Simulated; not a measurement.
# Cu2Te4Ga2, a composed functional: a self-consistent calculation at fixed positions

Program: an electronic-structure code (development build), plane waves with its own PAW datasets. The cell is strained, with displaced atoms. It was generated, and needn't be a real material.

## Input

Lengths are in Å, energies in eV and positions fractional. Keys for the starting density, mixing and convergence are left out.

```yaml
crystal:
  lattice:
    - [0.02058, 5.900756, 0.002033]
    - [6.195082, 0.02058, -0.026039]
    - [3.133701, 2.958649, -5.98419]
  atoms:
    - { symbol: Cu, position: [0.980487, 0.024851, 0.967476] }
    - { symbol: Cu, position: [0.734207, 0.285811, 0.48655] }
    - { symbol: Te, position: [0.402823, 0.365782, 0.719101] }
    - { symbol: Te, position: [0.550645, 0.107214, 0.272321] }
    - { symbol: Te, position: [0.918131, 0.893361, 0.740222] }
    - { symbol: Te, position: [0.115057, 0.649375, 0.235279] }
    - { symbol: Ga, position: [0.552651, 0.49102, 0.976927] }
    - { symbol: Ga, position: [0.244598, 0.752023, 0.478952] }
kpoints:
  mp_grid: { grid: [2, 2, 2], shift: [0, 0, 0] }
magnetization:
  spin_polarized: false
scf:
  occupations: { method: fermi_dirac }
hamiltonian:
  pseudopotentials: { kind: paw }
  xc: { exchange: pbe, correlation: pbe, exx: { coeff: 0.236 } }
basis:
  ecutwfc: 420
```

## Result

The hybrid ran on the mesh above. Its free energy and density were then corrected to a 4×4×3 mesh, by adding the change that a PBE run showed between the two meshes.

- Free energy: -48749.8024 eV per cell, -6093.7253 eV per atom (its zero depends on the PAW datasets)
- Valence electrons: 128
- k-points at the start of the run: 8
- Spin: not polarised

Electrons near each atom are the smooth valence density's integral over a sphere (radii in Å: Cu 1.40, Te 1.40, Ga 1.40). The spheres may overlap, only waves up to 11 Å⁻¹ are summed, and the values aren't ionic charges.

| Atom | Electrons |
|---|---|
| Cu 1 | 18.61 |
| Cu 2 | 18.67 |
| Te 3 | 14.28 |
| Te 4 | 14.34 |
| Te 5 | 14.26 |
| Te 6 | 14.23 |
| Ga 7 | 11.91 |
| Ga 8 | 12.32 |

Long-wave Fourier components of the smooth valence density, as the integral over the cell of the density times exp(-iG·r), in electrons:

| h k l | d, Å | Re | Im |
|---|---|---|---|
| 0 0 1 | 5.972 | -4.47 | 2.11 |
| 0 1 1 | 5.519 | 13.0 | 7.40 |
| 0 1 0 | 5.480 | 6.26 | -8.17 |
| 1 0 0 | 5.292 | 3.27 | 6.04 |
| 1 0 1 | 5.289 | 7.02 | 4.70 |
| 1 1 1 | 4.287 | -0.68 | 8.53 |
| 1 -1 0 | 4.258 | -0.01 | -16.5 |
| 1 1 2 | 3.492 | 53.2 | -31.9 |
| 1 -1 -1 | 3.478 | 48.3 | -40.6 |
| 1 1 0 | 3.474 | 50.3 | 34.8 |
| 1 -1 1 | 3.457 | 42.8 | 54.0 |
| 0 1 2 | 3.362 | 0.34 | -1.74 |
| 0 1 -1 | 3.336 | 4.30 | 3.92 |
| 1 0 -1 | 3.301 | 13.9 | -5.63 |

This state isn't known to be the ground state.
